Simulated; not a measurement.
# HoCu5, PBE: a self-consistent calculation at fixed positions

Program: an electronic-structure code (development build), plane waves with its own PAW datasets. The cell is disordered. It was generated, and needn't be a real material.

## Input

Lengths are in Å, energies in eV and positions fractional. Keys for the starting density, mixing and convergence are left out.

```yaml
crystal:
  lattice:
    - [4.16188, -1.327433, -0.064515]
    - [-0.173144, 4.653506, -0.259188]
    - [0.017693, -1.187645, 5.056401]
  atoms:
    - { symbol: Ho, position: [0.662947, 0.508553, 0.050254] }
    - { symbol: Cu, position: [0.595904, 0.237343, 0.506852] }
    - { symbol: Cu, position: [0.003462, 0.087604, 0.713656] }
    - { symbol: Cu, position: [0.04627, 0.252728, 0.221959] }
    - { symbol: Cu, position: [0.263946, 0.691175, 0.605677] }
    - { symbol: Cu, position: [0.329422, 0.9017, 0.082758] }
kpoints:
  mp_grid: { grid: [5, 4, 4], shift: [0.0, 0.0, 0.0] }
magnetization:
  spin_polarized: false
scf:
  occupations: { method: fermi_dirac }
  lower_state_search: "off"
hamiltonian:
  pseudopotentials: { kind: paw }
  xc: pbe
basis:
  ecutwfc: 420
```

## Result

- Free energy: -44442.0213 eV per cell, -7407.0035 eV per atom (its zero depends on the PAW datasets)
- Energy extrapolated to zero smearing: -44441.6468 eV per cell
- Valence electrons: 116
- k-points at the start of the run: 42
- Spin: not polarised

Electrons near each atom are the smooth valence density's integral over a sphere (radii in Å: Ho 1.40, Cu 1.40). The spheres may overlap, only waves up to 11 Å⁻¹ are summed, and the values aren't ionic charges.

| Atom | Electrons |
|---|---|
| Ho 1 | 19.02 |
| Cu 2 | 18.61 |
| Cu 3 | 18.42 |
| Cu 4 | 18.74 |
| Cu 5 | 18.46 |
| Cu 6 | 18.69 |

Long-wave Fourier components of the smooth valence density, as the integral over the cell of the density times exp(-iG·r), in electrons:

| h k l | d, Å | Re | Im |
|---|---|---|---|
| 0 0 1 | 4.979 | 0.01 | -2.80 |
| 0 1 0 | 4.215 | 6.17 | -15.7 |
| 1 0 0 | 4.109 | 0.87 | -12.6 |
| 0 1 -1 | 3.780 | 7.88 | 3.64 |
| 1 -1 0 | 3.609 | -11.7 | -1.61 |
| 1 -1 1 | 3.253 | 10.2 | -5.49 |
| 1 0 -1 | 3.235 | -2.91 | -2.32 |
| 1 0 1 | 3.107 | 1.42 | 7.46 |
| 0 1 1 | 2.848 | -12.2 | 17.9 |
| 1 -1 -1 | 2.675 | 15.6 | -12.3 |
| 1 1 0 | 2.546 | 34.0 | -28.5 |
| 0 0 2 | 2.489 | 8.30 | -42.6 |
| 1 1 -1 | 2.470 | 4.72 | -56.1 |
| 0 1 -2 | 2.466 | -24.0 | 15.4 |

This state isn't known to be the ground state. Spin polarisation was switched off, and a magnetic state may lie much lower.
